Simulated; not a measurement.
# I3Nb, r2SCAN +U: a self-consistent calculation at fixed positions

Program: an electronic-structure code (development build), plane waves with its own PAW datasets. The cell is a known structure type with other elements put in, at an estimated volume. It was generated, and needn't be a real material.

## Input

Lengths are in Å, energies in eV and positions fractional. Keys for the starting density, mixing and convergence are left out.

```yaml
crystal:
  lattice:
    - [4.944382, 0.0, 0.0]
    - [0.0, 4.944382, 0.0]
    - [0.0, 0.0, 4.944382]
  atoms:
    - { symbol: I, position: [0.0, 0.5, 0.5] }
    - { symbol: I, position: [0.5, 0.0, 0.5] }
    - { symbol: I, position: [0.5, 0.5, 0.0] }
    - { symbol: Nb, position: [0.0, 0.0, 0.0] }
kpoints:
  mp_grid: { grid: [4, 4, 4], shift: [0.0, 0.0, 0.0] }
magnetization:
  spin_polarized: false
scf:
  occupations: { method: fermi_dirac }
  lower_state_search: "off"
hamiltonian:
  pseudopotentials: { kind: paw }
  xc: r2scan
  hubbard:
    projectors: all-electron-ortho-atomic
    sites: [{ species: Nb, l: d, u_eff: 1.6 }]
basis:
  ecutwfc: 500
```

## Result

- Free energy: -27142.0225 eV per cell, -6785.5056 eV per atom (its zero depends on the PAW datasets)
- Energy extrapolated to zero smearing: -27141.9473 eV per cell
- Valence electrons: 64
- k-points at the start of the run: 10
- Spin: not polarised

Electrons near each atom are the smooth valence density's integral over a sphere (radii in Å: I 1.40, Nb 1.40). The spheres may overlap, only waves up to 11 Å⁻¹ are summed, and the values aren't ionic charges.

| Atom | Electrons |
|---|---|
| I 1 | 15.09 |
| I 2 | 15.09 |
| I 3 | 15.09 |
| Nb 4 | 10.80 |

Eigenvalues of the Hubbard occupation matrices (for one spin):

- Nb 4 4d: 0.15 0.15 0.15 0.74 0.74

Long-wave Fourier components of the smooth valence density, as the integral over the cell of the density times exp(-iG·r), in electrons:

| h k l | d, Å | Re | Im |
|---|---|---|---|
| 0 0 1 | 4.944 | -4.07 | 0.00 |
| 0 1 0 | 4.944 | -4.07 | 0.00 |
| 1 0 0 | 4.944 | -4.07 | 0.00 |
| 0 1 1 | 3.496 | -3.66 | 0.00 |
| 0 1 -1 | 3.496 | -3.66 | 0.00 |
| 1 0 1 | 3.496 | -3.66 | 0.00 |
| 1 0 -1 | 3.496 | -3.66 | 0.00 |
| 1 1 0 | 3.496 | -3.66 | 0.00 |
| 1 -1 0 | 3.496 | -3.66 | 0.00 |
| 1 1 1 | 2.855 | 35.3 | 0.00 |
| 1 1 -1 | 2.855 | 35.3 | 0.00 |
| 1 -1 1 | 2.855 | 35.3 | 0.00 |
| 1 -1 -1 | 2.855 | 35.3 | 0.00 |
| 0 0 2 | 2.472 | 30.6 | 0.00 |

This state isn't known to be the ground state.
